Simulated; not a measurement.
# Cl8Ba4, PBE: a self-consistent calculation at fixed positions

Program: an electronic-structure code (development build), plane waves with its own PAW datasets. The cell is strained, with displaced atoms. It was generated, and needn't be a real material.

## Input

Lengths are in Å, energies in eV and positions fractional. Keys for the starting density, mixing and convergence are left out.

```yaml
crystal:
  lattice:
    - [7.42808, 0.282271, 0.027701]
    - [0.169793, 4.559636, -0.096617]
    - [0.033181, -0.192398, 9.376657]
  atoms:
    - { symbol: Cl, position: [0.163564, 0.277666, 0.423012] }
    - { symbol: Cl, position: [0.335254, 0.728121, 0.953129] }
    - { symbol: Cl, position: [0.672438, 0.247838, 0.096601] }
    - { symbol: Cl, position: [0.844545, 0.714929, 0.607987] }
    - { symbol: Ba, position: [0.245364, 0.18527, 0.111977] }
    - { symbol: Ba, position: [0.251095, 0.776264, 0.630892] }
    - { symbol: Ba, position: [0.746702, 0.228552, 0.368886] }
    - { symbol: Ba, position: [0.726548, 0.695127, 0.85727] }
    - { symbol: Cl, position: [0.99911, 0.262887, 0.83495] }
    - { symbol: Cl, position: [0.483043, 0.739352, 0.378972] }
    - { symbol: Cl, position: [0.502305, 0.235871, 0.664054] }
    - { symbol: Cl, position: [0.998206, 0.701766, 0.191135] }
kpoints:
  mp_grid: { grid: [3, 4, 2], shift: [0.5, 0.0, 0.0] }
magnetization:
  spin_polarized: false
scf:
  occupations: { method: fermi_dirac }
  lower_state_search: "off"
hamiltonian:
  pseudopotentials: { kind: paw }
  xc: pbe
basis:
  ecutwfc: 420
```

## Result

- Free energy: -32461.6197 eV per cell, -2705.1350 eV per atom (its zero depends on the PAW datasets)
- Energy extrapolated to zero smearing: -32461.6197 eV per cell
- Valence electrons: 96
- k-points at the start of the run: 14
- Spin: not polarised

Electrons near each atom are the smooth valence density's integral over a sphere (radii in Å: Cl 1.28, Ba 1.40). The spheres may overlap, only waves up to 11 Å⁻¹ are summed, and the values aren't ionic charges.

| Atom | Electrons |
|---|---|
| Cl 1 | 6.28 |
| Cl 2 | 6.37 |
| Cl 3 | 6.32 |
| Cl 4 | 6.37 |
| Ba 5 | 7.45 |
| Ba 6 | 7.39 |
| Ba 7 | 7.41 |
| Ba 8 | 7.49 |
| Cl 9 | 6.28 |
| Cl 10 | 6.28 |
| Cl 11 | 6.27 |
| Cl 12 | 6.26 |

Long-wave Fourier components of the smooth valence density, as the integral over the cell of the density times exp(-iG·r), in electrons:

| h k l | d, Å | Re | Im |
|---|---|---|---|
| 0 0 1 | 9.370 | -1.48 | 0.97 |
| 1 0 0 | 7.412 | -0.46 | -0.58 |
| 1 0 1 | 5.841 | 0.51 | -1.40 |
| 1 0 -1 | 5.786 | 2.81 | 0.53 |
| 0 0 2 | 4.685 | 0.48 | -1.26 |
| 0 1 0 | 4.547 | -2.54 | -0.19 |
| 0 1 -1 | 4.160 | 7.92 | 0.33 |
| 0 1 1 | 4.025 | -8.21 | -2.70 |
| 1 1 0 | 4.013 | -0.81 | -4.50 |
| 1 0 2 | 3.978 | -10.7 | -5.97 |
| 1 0 -2 | 3.943 | 1.54 | -5.16 |
| 1 -1 0 | 3.752 | -3.75 | -2.29 |
| 1 1 -1 | 3.732 | -1.61 | -0.36 |
| 2 0 0 | 3.706 | -9.31 | -0.44 |

This state isn't known to be the ground state.
